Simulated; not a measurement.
# As4Nb5Pd4, PBE: a self-consistent calculation at fixed positions

Program: an electronic-structure code (development build), plane waves with its own PAW datasets. The cell is disordered. It was generated, and needn't be a real material.

## Input

Lengths are in Å, energies in eV and positions fractional. Keys for the starting density, mixing and convergence are left out.

```yaml
crystal:
  lattice:
    - [6.67397, 0.74112, -0.395536]
    - [-0.207775, 6.263387, -0.166188]
    - [-0.663968, 0.553526, 5.613021]
  atoms:
    - { symbol: As, position: [0.856057, 0.231587, 0.079819] }
    - { symbol: As, position: [0.614734, 0.932586, 0.781429] }
    - { symbol: As, position: [0.868552, 0.794492, 0.13962] }
    - { symbol: As, position: [0.113694, 0.557448, 0.058577] }
    - { symbol: Nb, position: [0.488821, 0.605685, 0.00668] }
    - { symbol: Nb, position: [0.435198, 0.678981, 0.48832] }
    - { symbol: Nb, position: [0.106948, 0.005896, 0.429664] }
    - { symbol: Nb, position: [0.21526, 0.36197, 0.70904] }
    - { symbol: Pd, position: [0.821137, 0.200132, 0.64249] }
    - { symbol: Pd, position: [0.355785, 0.302429, 0.30227] }
    - { symbol: Pd, position: [0.569942, 0.001973, 0.189677] }
    - { symbol: Pd, position: [0.807421, 0.58572, 0.759559] }
    - { symbol: Nb, position: [0.166948, 0.954876, 0.946626] }
kpoints:
  mp_grid: { grid: [3, 3, 3], shift: [0.5, 0.5, 0.0] }
magnetization:
  spin_polarized: false
scf:
  occupations: { method: fermi_dirac }
  lower_state_search: "off"
hamiltonian:
  pseudopotentials: { kind: paw }
  xc: pbe
basis:
  ecutwfc: 420
```

## Result

- Free energy: -70073.0262 eV per cell, -5390.2328 eV per atom (its zero depends on the PAW datasets)
- Energy extrapolated to zero smearing: -70072.8451 eV per cell
- Valence electrons: 197
- k-points at the start of the run: 14
- Spin: not polarised

Electrons near each atom are the smooth valence density's integral over a sphere (radii in Å: As 1.40, Nb 1.40, Pd 1.40). The spheres may overlap, only waves up to 11 Å⁻¹ are summed, and the values aren't ionic charges.

| Atom | Electrons |
|---|---|
| As 1 | 14.17 |
| As 2 | 14.47 |
| As 3 | 14.66 |
| As 4 | 14.73 |
| Nb 5 | 11.50 |
| Nb 6 | 11.38 |
| Nb 7 | 11.45 |
| Nb 8 | 11.34 |
| Pd 9 | 17.45 |
| Pd 10 | 17.60 |
| Pd 11 | 17.61 |
| Pd 12 | 17.62 |
| Nb 13 | 11.44 |

Long-wave Fourier components of the smooth valence density, as its integral over the cell times exp(-iG·r), in electrons:

| h k l | d, Å | Re | Im |
|---|---|---|---|
| 1 0 0 | 6.608 | 0.97 | 12.0 |
| 0 1 0 | 6.224 | 7.98 | -1.72 |
| 0 0 1 | 5.580 | 24.2 | -1.79 |
| 1 1 0 | 4.756 | -10.9 | 6.00 |
| 1 0 -1 | 4.674 | 29.5 | -0.14 |
| 0 1 1 | 4.353 | -6.72 | 4.69 |
| 1 -1 0 | 4.335 | 0.98 | 23.6 |
| 0 1 -1 | 3.982 | -0.05 | 28.4 |
| 1 0 1 | 3.945 | -9.45 | 18.4 |
| 1 -1 -1 | 3.755 | -6.57 | 7.01 |
| 1 1 -1 | 3.721 | -37.0 | 8.65 |
| 1 1 1 | 3.526 | 14.6 | 9.96 |
| 2 0 0 | 3.304 | -9.05 | 9.99 |
| 1 -1 1 | 3.167 | -18.6 | -8.12 |

This state isn't known to be the ground state.
